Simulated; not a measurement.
# Mg6Ge6Zr, a composed functional: a self-consistent calculation at fixed positions

Program: an electronic-structure code (development build), plane waves with its own PAW datasets. The cell is a slab in vacuum. It was generated, and needn't be a real material.

## Input

Lengths are in Å, energies in eV and positions fractional. Keys for the starting density, mixing and convergence are left out.

```yaml
crystal:
  lattice:
    - [5.393814, 0.0, 0.0]
    - [0.039116, -8.500817, 0.0]
    - [0.0, 0.0, 12.361054]
  atoms:
    - { symbol: Mg, position: [0.840961, 0.259767, 0.265652] }
    - { symbol: Mg, position: [0.607272, 0.235553, 0.068157] }
    - { symbol: Mg, position: [0.283349, 0.247574, 0.261979] }
    - { symbol: Mg, position: [0.382729, 0.749835, 0.231698] }
    - { symbol: Mg, position: [0.557159, 0.718279, 0.070394] }
    - { symbol: Mg, position: [0.869756, 0.765313, 0.262957] }
    - { symbol: Ge, position: [0.591074, 0.501818, 0.190959] }
    - { symbol: Ge, position: [0.065598, 0.498285, 0.31523] }
    - { symbol: Zr, position: [0.057497, 0.535261, 0.052958] }
    - { symbol: Ge, position: [0.103219, 0.157927, 0.045914] }
    - { symbol: Ge, position: [0.117523, 0.843574, 0.064575] }
    - { symbol: Ge, position: [0.610888, 0.013469, 0.20032] }
    - { symbol: Ge, position: [0.085483, 0.006694, 0.304422] }
kpoints:
  mp_grid: { grid: [4, 2, 1], shift: [0.0, 0.0, 0.0] }
magnetization:
  spin_polarized: false
scf:
  occupations: { method: fermi_dirac }
  lower_state_search: "off"
hamiltonian:
  pseudopotentials: { kind: paw }
  xc: { exchange: { pbe: 0.53, b88: 0.47 }, correlation: lyp }
basis:
  ecutwfc: 420
```

## Result

- Free energy: -41535.5811 eV per cell, -3195.0447 eV per atom (its zero depends on the PAW datasets)
- Energy extrapolated to zero smearing: -41535.4537 eV per cell
- Valence electrons: 156
- k-points at the start of the run: 6
- Spin: not polarised

Electrons near each atom are the smooth valence density's integral over a sphere (radii in Å: Mg 1.40, Ge 1.40, Zr 1.40). The spheres may overlap, only waves up to 11 Å⁻¹ are summed, and the values aren't ionic charges.

| Atom | Electrons |
|---|---|
| Mg 1 | 9.37 |
| Mg 2 | 9.06 |
| Mg 3 | 9.29 |
| Mg 4 | 9.40 |
| Mg 5 | 9.28 |
| Mg 6 | 9.26 |
| Ge 7 | 13.17 |
| Ge 8 | 12.98 |
| Zr 9 | 9.92 |
| Ge 10 | 12.77 |
| Ge 11 | 12.99 |
| Ge 12 | 13.07 |
| Ge 13 | 12.99 |

Long-wave Fourier components of the smooth valence density, as its integral over the cell times exp(-iG·r), in electrons:

| h k l | d, Å | Re | Im |
|---|---|---|---|
| 0 0 1 | 12.361 | 51.7 | -111 |
| 0 1 0 | 8.501 | 3.43 | 0.52 |
| 0 1 1 | 7.004 | 3.53 | 1.34 |
| 0 1 -1 | 7.004 | 2.75 | 5.33 |
| 0 0 2 | 6.181 | -34.8 | -32.3 |
| 1 0 0 | 5.394 | 17.2 | -7.93 |
| 0 1 2 | 4.999 | 6.81 | -1.10 |
| 0 1 -2 | 4.999 | -6.17 | 3.32 |
| 1 0 1 | 4.944 | -4.25 | -9.15 |
| 1 0 -1 | 4.944 | -3.67 | 4.52 |
| 1 1 0 | 4.564 | 5.88 | -8.73 |
| 1 -1 0 | 4.545 | 1.30 | -2.38 |
| 1 1 1 | 4.281 | 4.58 | -7.88 |
| 1 1 -1 | 4.281 | 13.5 | -3.25 |

This state isn't known to be the ground state.
